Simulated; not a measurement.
# CuAuYb2As4, r2SCAN: a self-consistent calculation at fixed positions

Program: an electronic-structure code (development build), plane waves with its own PAW datasets. The cell is a crystal's, with a point defect. It was generated, and needn't be a real material.

## Input

Lengths are in Å, energies in eV and positions fractional. Keys for the starting density, mixing and convergence are left out.

```yaml
crystal:
  lattice:
    - [3.979603, 0.004717, -0.026531]
    - [0.004717, 3.939232, -0.048242]
    - [-0.06728, -0.122337, 10.122318]
  atoms:
    - { symbol: Cu, position: [0.752197, 0.222428, 0.497923] }
    - { symbol: Au, position: [0.264395, 0.729159, 0.503769] }
    - { symbol: Yb, position: [0.257077, 0.241301, 0.244517] }
    - { symbol: Yb, position: [0.743622, 0.755973, 0.766926] }
    - { symbol: As, position: [0.784354, 0.215848, 0.984825] }
    - { symbol: As, position: [0.258981, 0.722813, 0.003661] }
    - { symbol: As, position: [0.755794, 0.804869, 0.337882] }
    - { symbol: As, position: [0.266364, 0.236878, 0.669577] }
kpoints:
  mp_grid: { grid: [5, 5, 2], shift: [0.5, 0.0, 0.5] }
magnetization:
  spin_polarized: false
scf:
  occupations: { method: cold, width: 0.2646 }
  lower_state_search: standard
hamiltonian:
  pseudopotentials: { kind: paw }
  xc: r2scan
basis:
  ecutwfc: 500
```

## Result

- Free energy: -66869.8386 eV per cell, -8358.7298 eV per atom (its zero depends on the PAW datasets)
- Energy extrapolated to zero smearing: -66870.0273 eV per cell
- Valence electrons: 146
- k-points at the start of the run: 25
- Spin: not polarised

Electrons near each atom are the smooth valence density's integral over a sphere (radii in Å: Cu 1.40, Au 1.40, Yb 1.40, As 1.40). The spheres may overlap, only waves up to 11 Å⁻¹ are summed, and the values aren't ionic charges.

| Atom | Electrons |
|---|---|
| Cu 1 | 18.65 |
| Au 2 | 18.04 |
| Yb 3 | 22.03 |
| Yb 4 | 22.05 |
| As 5 | 13.97 |
| As 6 | 13.92 |
| As 7 | 14.33 |
| As 8 | 14.27 |

Long-wave Fourier components of the smooth valence density, as its integral over the cell times exp(-iG·r), in electrons:

| h k l | d, Å | Re | Im |
|---|---|---|---|
| 0 0 1 | 10.119 | -19.2 | 1.45 |
| 0 0 2 | 5.060 | 5.19 | 5.06 |
| 1 0 0 | 3.979 | -1.61 | 1.83 |
| 0 1 0 | 3.938 | 8.12 | -2.36 |
| 1 0 -1 | 3.720 | 20.7 | -0.53 |
| 0 1 -1 | 3.701 | 13.7 | 5.93 |
| 1 0 1 | 3.687 | -14.6 | -2.75 |
| 0 1 1 | 3.640 | -19.2 | 0.84 |
| 0 0 3 | 3.373 | 7.18 | 1.85 |
| 1 0 -2 | 3.148 | 28.6 | 1.83 |
| 0 1 -2 | 3.145 | 16.6 | -4.01 |
| 1 0 2 | 3.108 | -23.4 | 5.16 |
| 0 1 2 | 3.072 | -20.7 | 2.13 |
| 1 1 0 | 2.802 | -5.87 | 7.39 |

This state isn't known to be the ground state.
